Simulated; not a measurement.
# Mg2Mo2O8, a composed functional: a self-consistent calculation at fixed positions

Program: an electronic-structure code (development build), plane waves with its own PAW datasets. The cell is a known structure type with other elements put in, then strained and with its atoms displaced. It was generated, and needn't be a real material.

## Input

Lengths are in Å, energies in eV and positions fractional. Keys for the starting density, mixing and convergence are left out.

```yaml
crystal:
  lattice:
    - [4.51158, -0.025907, 0.002153]
    - [-0.031361, 5.910076, 0.041658]
    - [-0.074736, 0.036625, 4.899419]
  atoms:
    - { symbol: Mg, position: [0.498242, 0.681033, 0.249853] }
    - { symbol: Mg, position: [0.496267, 0.330091, 0.742764] }
    - { symbol: Mo, position: [0.006221, 0.180902, 0.256496] }
    - { symbol: Mo, position: [0.004313, 0.818978, 0.753103] }
    - { symbol: O, position: [0.220713, 0.105983, 0.93524] }
    - { symbol: O, position: [0.773164, 0.108995, 0.567944] }
    - { symbol: O, position: [0.77961, 0.894176, 0.065529] }
    - { symbol: O, position: [0.221948, 0.890864, 0.436972] }
    - { symbol: O, position: [0.256565, 0.380355, 0.395317] }
    - { symbol: O, position: [0.748582, 0.372266, 0.099071] }
    - { symbol: O, position: [0.752428, 0.619869, 0.605211] }
    - { symbol: O, position: [0.257291, 0.61598, 0.902273] }
kpoints:
  mp_grid: { grid: [4, 3, 4], shift: [0.5, 0.0, 0.5] }
magnetization:
  spin_polarized: false
scf:
  occupations: { method: fermi_dirac }
  lower_state_search: "off"
hamiltonian:
  pseudopotentials: { kind: paw }
  xc: { exchange: { rpw86: 0.56, pbe: 0.44 }, correlation: lda }
basis:
  ecutwfc: 420
```

## Result

- Free energy: -18571.5188 eV per cell, -1547.6266 eV per atom (its zero depends on the PAW datasets)
- Energy extrapolated to zero smearing: -18571.5188 eV per cell
- Valence electrons: 96
- k-points at the start of the run: 24
- Spin: not polarised

Electrons near each atom are the smooth valence density's integral over a sphere (radii in Å: Mg 1.40, Mo 1.40, O 0.95). The spheres may overlap, only waves up to 11 Å⁻¹ are summed, and the values aren't ionic charges.

| Atom | Electrons |
|---|---|
| Mg 1 | 9.56 |
| Mg 2 | 9.59 |
| Mo 3 | 13.85 |
| Mo 4 | 13.80 |
| O 5 | 5.80 |
| O 6 | 5.79 |
| O 7 | 5.80 |
| O 8 | 5.82 |
| O 9 | 5.85 |
| O 10 | 5.79 |
| O 11 | 5.82 |
| O 12 | 5.80 |

Long-wave Fourier components of the smooth valence density, as the integral over the cell of the density times exp(-iG·r), in electrons:

| h k l | d, Å | Re | Im |
|---|---|---|---|
| 0 1 0 | 5.909 | 2.99 | -0.02 |
| 0 0 1 | 4.899 | -0.29 | 0.12 |
| 1 0 0 | 4.511 | 7.08 | -0.90 |
| 0 1 1 | 3.799 | -5.80 | 0.04 |
| 0 1 -1 | 3.745 | 5.90 | 1.08 |
| 1 -1 0 | 3.604 | 17.0 | 0.23 |
| 1 1 0 | 3.567 | 17.1 | 0.11 |
| 1 0 -1 | 3.343 | 0.59 | 0.00 |
| 1 0 1 | 3.295 | -0.10 | 0.05 |
| 0 2 0 | 2.955 | -13.1 | 0.59 |
| 1 -1 -1 | 2.932 | -24.7 | 0.19 |
| 1 1 -1 | 2.888 | 24.1 | -0.49 |
| 1 1 1 | 2.880 | -24.5 | 0.52 |
| 1 -1 1 | 2.875 | 25.0 | 0.63 |

This state isn't known to be the ground state.
